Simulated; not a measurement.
# Sn2O8Rh4, PBE: a self-consistent calculation at fixed positions

Program: an electronic-structure code (development build), plane waves with its own PAW datasets. The cell is a known structure type with other elements put in, then strained and with its atoms displaced. It was generated, and needn't be a real material.

## Input

Lengths are in Å, energies in eV and positions fractional. Keys for the starting density, mixing and convergence are left out.

```yaml
crystal:
  lattice:
    - [0.020048, 4.22964, 4.274282]
    - [4.248619, -0.046235, 4.340566]
    - [4.215529, 4.262833, -0.013145]
  atoms:
    - { symbol: Sn, position: [0.974029, 0.023156, 0.040808] }
    - { symbol: Sn, position: [0.236363, 0.244433, 0.248727] }
    - { symbol: O, position: [0.348004, 0.384291, 0.382968] }
    - { symbol: O, position: [0.370261, 0.889063, 0.881524] }
    - { symbol: O, position: [0.379723, 0.41572, 0.831935] }
    - { symbol: O, position: [0.870112, 0.362902, 0.901204] }
    - { symbol: O, position: [0.878914, 0.382012, 0.369525] }
    - { symbol: O, position: [0.900051, 0.878907, 0.851914] }
    - { symbol: O, position: [0.382611, 0.837995, 0.400566] }
    - { symbol: O, position: [0.8852, 0.880106, 0.369759] }
    - { symbol: Rh, position: [0.600634, 0.64188, 0.630446] }
    - { symbol: Rh, position: [0.097055, 0.64831, 0.598457] }
    - { symbol: Rh, position: [0.605943, 0.661167, 0.112801] }
    - { symbol: Rh, position: [0.63371, 0.108626, 0.630717] }
kpoints:
  mp_grid: { grid: [4, 4, 4], shift: [0.5, 0.5, 0.0] }
magnetization:
  spin_polarized: false
scf:
  occupations: { method: fermi_dirac }
  lower_state_search: "off"
hamiltonian:
  pseudopotentials: { kind: paw }
  xc: pbe
basis:
  ecutwfc: 420
```

## Result

- Free energy: -42180.5329 eV per cell, -3012.8952 eV per atom (its zero depends on the PAW datasets)
- Energy extrapolated to zero smearing: -42180.3967 eV per cell
- Valence electrons: 144
- k-points at the start of the run: 32
- Spin: not polarised

Electrons near each atom are the smooth valence density's integral over a sphere (radii in Å: Sn 1.40, O 0.95, Rh 1.40). The spheres may overlap, only waves up to 11 Å⁻¹ are summed, and the values aren't ionic charges.

| Atom | Electrons |
|---|---|
| Sn 1 | 14.34 |
| Sn 2 | 13.35 |
| O 3 | 5.73 |
| O 4 | 5.77 |
| O 5 | 5.70 |
| O 6 | 5.90 |
| O 7 | 5.83 |
| O 8 | 5.70 |
| O 9 | 5.79 |
| O 10 | 6.10 |
| Rh 11 | 16.64 |
| Rh 12 | 16.75 |
| Rh 13 | 16.45 |
| Rh 14 | 16.39 |

Long-wave Fourier components of the smooth valence density, as its integral over the cell times exp(-iG·r), in electrons:

| h k l | d, Å | Re | Im |
|---|---|---|---|
| 0 1 0 | 4.984 | -3.96 | 14.1 |
| 0 0 1 | 4.932 | -10.7 | 7.01 |
| 1 1 1 | 4.913 | -9.26 | -13.4 |
| 1 0 0 | 4.883 | -7.19 | 9.01 |
| 1 1 0 | 4.313 | 1.36 | -1.19 |
| 1 0 1 | 4.269 | -4.45 | -2.77 |
| 0 1 1 | 4.222 | -0.66 | -4.46 |
| 0 1 -1 | 3.062 | 17.4 | -2.88 |
| 1 2 1 | 3.036 | 15.2 | -7.90 |
| 2 1 1 | 3.006 | 17.0 | -4.59 |
| 1 -1 0 | 3.006 | 15.4 | 9.62 |
| 1 0 -1 | 2.998 | 15.1 | 7.80 |
| 1 1 2 | 2.997 | 14.3 | -3.10 |
| 1 2 0 | 2.616 | 19.2 | 19.1 |

This state isn't known to be the ground state.
